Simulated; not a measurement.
# Br4Re4S4I, PBE: a self-consistent calculation at fixed positions

Program: an electronic-structure code (development build), plane waves with its own PAW datasets. The cell is a crystal's, with a point defect. It was generated, and needn't be a real material.

## Input

Lengths are in Å, energies in eV and positions fractional. Keys for the starting density, mixing and convergence are left out.

```yaml
crystal:
  lattice:
    - [6.697536, 0.070295, 0.250553]
    - [-1.006295, 6.437333, -0.156737]
    - [0.254525, -0.120445, 6.668563]
  atoms:
    - { symbol: Br, position: [0.0815, 0.285005, 0.118158] }
    - { symbol: Br, position: [0.912749, 0.212198, 0.61663] }
    - { symbol: Br, position: [0.911083, 0.71322, 0.873199] }
    - { symbol: Br, position: [0.085562, 0.780901, 0.383625] }
    - { symbol: Re, position: [0.318873, 0.209046, 0.464577] }
    - { symbol: Re, position: [0.678873, 0.28223, 0.961869] }
    - { symbol: Re, position: [0.688684, 0.783825, 0.533894] }
    - { symbol: Re, position: [0.310243, 0.713089, 0.031351] }
    - { symbol: S, position: [0.560325, 0.015555, 0.23409] }
    - { symbol: S, position: [0.442083, 0.487989, 0.741226] }
    - { symbol: S, position: [0.443864, 0.998579, 0.75759] }
    - { symbol: S, position: [0.554229, 0.511635, 0.251582] }
    - { symbol: I, position: [0.216097, 0.686072, 0.68428] }
kpoints:
  mp_grid: { grid: [3, 3, 3], shift: [0.0, 0.0, 0.0] }
magnetization:
  spin_polarized: false
scf:
  occupations: { method: fermi_dirac }
  lower_state_search: "off"
hamiltonian:
  pseudopotentials: { kind: paw }
  xc: pbe
basis:
  ecutwfc: 420
```

## Result

- Free energy: -65709.0862 eV per cell, -5054.5451 eV per atom (its zero depends on the PAW datasets)
- Energy extrapolated to zero smearing: -65708.8115 eV per cell
- Valence electrons: 129
- k-points at the start of the run: 14
- Spin: not polarised

Electrons near each atom are the smooth valence density's integral over a sphere (radii in Å: Br 1.40, Re 1.40, S 1.32, I 1.40). The spheres may overlap, only waves up to 11 Å⁻¹ are summed, and the values aren't ionic charges.

| Atom | Electrons |
|---|---|
| Br 1 | 5.98 |
| Br 2 | 6.04 |
| Br 3 | 6.24 |
| Br 4 | 6.29 |
| Re 5 | 13.21 |
| Re 6 | 13.23 |
| Re 7 | 13.20 |
| Re 8 | 13.51 |
| S 9 | 5.20 |
| S 10 | 5.60 |
| S 11 | 5.39 |
| S 12 | 5.20 |
| I 13 | 15.81 |

Long-wave Fourier components of the smooth valence density, as its integral over the cell times exp(-iG·r), in electrons:

| h k l | d, Å | Re | Im |
|---|---|---|---|
| 0 0 1 | 6.651 | -5.80 | 14.2 |
| 1 0 0 | 6.616 | -16.7 | -14.3 |
| 0 1 0 | 6.444 | -5.43 | 13.1 |
| 1 -1 0 | 4.983 | -13.6 | 1.40 |
| 1 0 1 | 4.862 | 0.37 | 7.06 |
| 0 1 -1 | 4.717 | 1.23 | -0.42 |
| 0 1 1 | 4.544 | -20.9 | -9.80 |
| 1 0 -1 | 4.536 | -3.69 | 2.13 |
| 1 1 0 | 4.320 | 10.2 | 8.80 |
| 1 -1 1 | 4.152 | -27.0 | -11.4 |
| 1 -1 -1 | 3.841 | -22.4 | 10.5 |
| 1 1 1 | 3.657 | 19.1 | 6.79 |
| 1 1 -1 | 3.590 | 31.4 | -10.8 |
| 0 0 2 | 3.325 | 14.5 | -7.64 |

This state isn't known to be the ground state.
